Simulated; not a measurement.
# H2Al2B2, PBE: a self-consistent calculation at fixed positions

Program: an electronic-structure code (development build), plane waves with its own PAW datasets. The cell is a known structure type with other elements put in, then strained and with its atoms displaced. It was generated, and needn't be a real material.

## Input

Lengths are in Å, energies in eV and positions fractional. Keys for the starting density, mixing and convergence are left out.

```yaml
crystal:
  lattice:
    - [2.844121, 0.005762, 0.000564]
    - [1.409548, -6.153151, 0.001922]
    - [-0.000547, 0.000731, -2.763406]
  atoms:
    - { symbol: H, position: [0.92718, 0.176821, 0.719773] }
    - { symbol: H, position: [0.136852, 0.818786, 0.224464] }
    - { symbol: Al, position: [0.285511, 0.400931, 0.304773] }
    - { symbol: Al, position: [0.648385, 0.616418, 0.834385] }
    - { symbol: B, position: [0.446107, 0.067018, 0.312308] }
    - { symbol: B, position: [0.531727, 0.932136, 0.755259] }
kpoints:
  mp_grid: { grid: [6, 3, 6], shift: [0.5, 0.0, 0.0] }
magnetization:
  spin_polarized: false
scf:
  occupations: { method: fermi_dirac }
  lower_state_search: "off"
hamiltonian:
  pseudopotentials: { kind: paw }
  xc: pbe
basis:
  ecutwfc: 420
```

## Result

- Free energy: -1411.7560 eV per cell, -235.2927 eV per atom (its zero depends on the PAW datasets)
- Energy extrapolated to zero smearing: -1411.7298 eV per cell
- Valence electrons: 14
- k-points at the start of the run: 54
- Spin: not polarised

Electrons near each atom are the smooth valence density's integral over a sphere (radii in Å: H 0.66, Al 1.40, B 1.15). The spheres may overlap, only waves up to 11 Å⁻¹ are summed, and the values aren't ionic charges.

| Atom | Electrons |
|---|---|
| H 1 | 0.52 |
| H 2 | 0.54 |
| Al 3 | 2.84 |
| Al 4 | 2.96 |
| B 5 | 3.28 |
| B 6 | 3.32 |

Long-wave Fourier components of the smooth valence density, as its integral over the cell times exp(-iG·r), in electrons:

| h k l | d, Å | Re | Im |
|---|---|---|---|
| 0 1 0 | 6.156 | 2.11 | 0.20 |
| 0 2 0 | 3.078 | 1.45 | -0.04 |
| 1 0 0 | 2.774 | -1.98 | -0.41 |
| 1 1 0 | 2.769 | -1.76 | -0.39 |
| 0 0 1 | 2.763 | -0.42 | 0.08 |
| 0 1 -1 | 2.522 | -0.32 | 0.32 |
| 0 1 1 | 2.521 | -0.52 | 0.56 |
| 1 -1 0 | 2.342 | -1.51 | 0.00 |
| 1 2 0 | 2.333 | -1.48 | -0.09 |
| 0 2 -1 | 2.057 | 0.16 | 0.28 |
| 0 2 1 | 2.056 | -0.54 | 0.44 |
| 0 3 0 | 2.052 | -0.68 | -0.01 |
| 1 0 -1 | 1.958 | 0.66 | -0.17 |
| 1 0 1 | 1.957 | -0.23 | -0.08 |

This state isn't known to be the ground state.
